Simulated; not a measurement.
# EuAg4In8, PBE: a self-consistent calculation at fixed positions

Program: an electronic-structure code (development build), plane waves with its own PAW datasets. The cell is a slab in vacuum. It was generated, and needn't be a real material.

## Input

Lengths are in Å, energies in eV and positions fractional. Keys for the starting density, mixing and convergence are left out.

```yaml
crystal:
  lattice:
    - [7.338586, 0.0, 0.0]
    - [-1.080995, -7.260943, 0.0]
    - [0.0, 0.0, 13.7729]
  atoms:
    - { symbol: Eu, position: [0.142539, 0.855904, 0.211232] }
    - { symbol: Ag, position: [0.018658, 0.486055, 0.030176] }
    - { symbol: Ag, position: [0.654753, 0.856755, 0.201077] }
    - { symbol: Ag, position: [0.139306, 0.356514, 0.202803] }
    - { symbol: Ag, position: [0.530301, 0.988795, 0.030317] }
    - { symbol: In, position: [0.884011, 0.103825, 0.323724] }
    - { symbol: In, position: [0.502421, 0.208335, 0.205449] }
    - { symbol: In, position: [0.410081, 0.58742, 0.08026] }
    - { symbol: In, position: [0.800064, 0.508973, 0.20569] }
    - { symbol: In, position: [0.435857, 0.558908, 0.31017] }
    - { symbol: In, position: [0.80475, 0.772207, 0.027465] }
    - { symbol: In, position: [0.846888, 0.139558, 0.095474] }
    - { symbol: In, position: [0.238283, 0.194456, 0.031938] }
kpoints:
  mp_grid: { grid: [3, 3, 1], shift: [0.0, 0.0, 0.0] }
magnetization:
  spin_polarized: false
scf:
  occupations: { method: fermi_dirac }
  lower_state_search: "off"
hamiltonian:
  pseudopotentials: { kind: paw }
  xc: pbe
basis:
  ecutwfc: 420
```

## Result

- Free energy: -83901.6692 eV per cell, -6453.9746 eV per atom (its zero depends on the PAW datasets)
- Energy extrapolated to zero smearing: -83901.1295 eV per cell
- Valence electrons: 197
- k-points at the start of the run: 5
- Spin: not polarised

Electrons near each atom are the smooth valence density's integral over a sphere (radii in Å: Eu 1.40, Ag 1.40, In 1.40). The spheres may overlap, only waves up to 11 Å⁻¹ are summed, and the values aren't ionic charges.

| Atom | Electrons |
|---|---|
| Eu 1 | 14.71 |
| Ag 2 | 18.06 |
| Ag 3 | 18.19 |
| Ag 4 | 18.15 |
| Ag 5 | 18.13 |
| In 6 | 11.37 |
| In 7 | 11.50 |
| In 8 | 11.43 |
| In 9 | 11.50 |
| In 10 | 11.39 |
| In 11 | 11.50 |
| In 12 | 11.64 |
| In 13 | 11.47 |

Long-wave Fourier components of the smooth valence density, as its integral over the cell times exp(-iG·r), in electrons:

| h k l | d, Å | Re | Im |
|---|---|---|---|
| 0 0 1 | 13.773 | 94.4 | -123 |
| 0 1 0 | 7.261 | 2.18 | -4.27 |
| 1 0 0 | 7.259 | 2.46 | 7.70 |
| 0 0 2 | 6.886 | -12.5 | -63.6 |
| 0 1 1 | 6.423 | -0.71 | 0.58 |
| 0 1 -1 | 6.423 | 6.27 | -0.66 |
| 1 0 1 | 6.421 | 7.31 | 1.56 |
| 1 0 -1 | 6.421 | -2.99 | 2.37 |
| 1 -1 0 | 5.559 | -0.30 | 38.8 |
| 1 -1 1 | 5.155 | 11.9 | 5.64 |
| 1 -1 -1 | 5.155 | -37.8 | 19.1 |
| 0 1 2 | 4.997 | 3.14 | -0.34 |
| 0 1 -2 | 4.997 | 4.45 | 1.15 |
| 1 0 2 | 4.996 | 2.87 | -1.00 |

This state isn't known to be the ground state.
